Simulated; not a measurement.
# I4, PBE with spin-orbit coupling: a self-consistent calculation at fixed positions

Program: an electronic-structure code (development build), plane waves with its own PAW datasets. The cell matches entry 9008595 of the Crystallography Open Database, at 0.997 times its volume per atom.

## Input

Lengths are in Å, energies in eV and positions fractional. Keys for the starting density, mixing and convergence are left out.

```yaml
crystal:
  lattice:
    - [-3.63120716, 0.0, 2.39249465]
    - [0.0, -9.78311364, 0.0]
    - [3.63120716, 0.0, 2.39249465]
  atoms:
    - { symbol: I, position: [0.1493, 0.8844, 0.1493] }
    - { symbol: I, position: [0.6493, 0.6156, 0.6493] }
    - { symbol: I, position: [0.8507, 0.1156, 0.8507] }
    - { symbol: I, position: [0.3507, 0.3844, 0.3507] }
kpoints:
  mp_grid: { grid: [5, 2, 5], shift: [0.5, 0.0, 0.5] }
magnetization:
  noncollinear: true
  spin_orbit: true
scf:
  occupations: { method: fermi_dirac }
hamiltonian:
  pseudopotentials: { kind: paw_fr }
  xc: pbe
basis:
  ecutwfc: 420
```

## Result

- Free energy: -30063.6534 eV per cell, -7515.9133 eV per atom (its zero depends on the PAW datasets)
- Energy extrapolated to zero smearing: -30063.6525 eV per cell
- Valence electrons: 68
- k-points at the start of the run: 18
- Spin: spinor wavefunctions, with every site's spin moment under 0.01 μB

Electrons near each atom are the smooth valence density's integral over a sphere (radii in Å: I 1.40). The spheres may overlap, only waves up to 11 Å⁻¹ are summed, and the values aren't ionic charges.

| Atom | Electrons |
|---|---|
| I 1 | 15.02 |
| I 2 | 15.02 |
| I 3 | 15.02 |
| I 4 | 15.02 |

Long-wave Fourier components of the smooth valence density, as its integral over the cell times exp(-iG·r), in electrons:

| h k l | d, Å | Re | Im |
|---|---|---|---|
| 0 2 0 | 4.892 | 6.45 | 0.00 |
| 0 1 1 | 3.699 | 20.7 | 0.00 |
| 0 1 -1 | 3.699 | 20.7 | 0.00 |
| 1 1 0 | 3.699 | 20.7 | 0.00 |
| 1 -1 0 | 3.699 | 20.7 | 0.00 |
| 1 0 -1 | 3.631 | 46.1 | 0.00 |
| 0 2 1 | 3.095 | 33.2 | 0.00 |
| 0 2 -1 | 3.095 | -33.2 | 0.00 |
| 1 2 0 | 3.095 | 33.2 | 0.00 |
| 1 -2 0 | 3.095 | -33.2 | 0.00 |
| 1 2 -1 | 2.916 | 4.71 | 0.00 |
| 1 -2 -1 | 2.916 | 4.71 | 0.00 |
| 0 3 1 | 2.526 | -11.9 | 0.00 |
| 0 3 -1 | 2.526 | -11.9 | 0.00 |

This state isn't known to be the ground state.
